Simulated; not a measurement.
# O4Te2, a composed functional: a self-consistent calculation at fixed positions

Program: an electronic-structure code (development build), plane waves with its own PAW datasets. The cell matches entry 1538151 of the Crystallography Open Database, at 0.969 times its volume per atom.

## Input

Lengths are in Å, energies in eV and positions fractional. Keys for the starting density, mixing and convergence are left out.

```yaml
crystal:
  lattice:
    - [4.74800855, 0.0, 0.0]
    - [0.0, 4.74800855, 0.0]
    - [0.0, 0.0, 3.73785712]
  atoms:
    - { symbol: O, position: [0.327, 0.327, 0.0] }
    - { symbol: O, position: [0.173, 0.827, 0.5] }
    - { symbol: O, position: [0.673, 0.673, 0.0] }
    - { symbol: O, position: [0.827, 0.173, 0.5] }
    - { symbol: Te, position: [0.0, 0.0, 0.0] }
    - { symbol: Te, position: [0.5, 0.5, 0.5] }
kpoints:
  mp_grid: { grid: [4, 4, 5], shift: [0.5, 0.5, 0.5] }
magnetization:
  spin_polarized: false
scf:
  occupations: { method: fermi_dirac, width: 0.0483 }
  lower_state_search: "off"
hamiltonian:
  pseudopotentials: { kind: paw }
  xc: { exchange: { slater: 0.8, rpbe: 0.2 }, correlation: vwn5 }
basis:
  ecutwfc: 420
```

## Result

- Free energy: -15976.5203 eV per cell, -2662.7534 eV per atom (its zero depends on the PAW datasets)
- Energy extrapolated to zero smearing: -15976.5160 eV per cell
- Valence electrons: 56
- k-points at the start of the run: 9
- Spin: not polarised

Electrons near each atom are the smooth valence density's integral over a sphere (radii in Å: O 0.95, Te 1.40). The spheres may overlap, only waves up to 11 Å⁻¹ are summed, and the values aren't ionic charges.

| Atom | Electrons |
|---|---|
| O 1 | 5.62 |
| O 2 | 5.62 |
| O 3 | 5.62 |
| O 4 | 5.62 |
| Te 5 | 13.96 |
| Te 6 | 13.96 |

Long-wave Fourier components of the smooth valence density, as the integral over the cell of the density times exp(-iG·r), in electrons:

| h k l | d, Å | Re | Im |
|---|---|---|---|
| 1 1 0 | 3.357 | 24.1 | 0.00 |
| 1 -1 0 | 3.357 | 24.1 | 0.00 |
| 0 1 1 | 2.937 | 9.93 | 0.00 |
| 0 1 -1 | 2.937 | 9.93 | 0.00 |
| 1 0 1 | 2.937 | 9.93 | 0.00 |
| 1 0 -1 | 2.937 | 9.93 | 0.00 |
| 1 1 1 | 2.498 | -12.2 | 0.00 |
| 1 1 -1 | 2.498 | -12.2 | 0.00 |
| 1 -1 1 | 2.498 | 12.2 | 0.00 |
| 1 -1 -1 | 2.498 | 12.2 | 0.00 |
| 0 2 0 | 2.374 | 6.58 | 0.00 |
| 2 0 0 | 2.374 | 6.58 | 0.00 |
| 1 2 0 | 2.123 | 9.45 | 0.00 |
| 1 -2 0 | 2.123 | -9.45 | 0.00 |

This state isn't known to be the ground state.
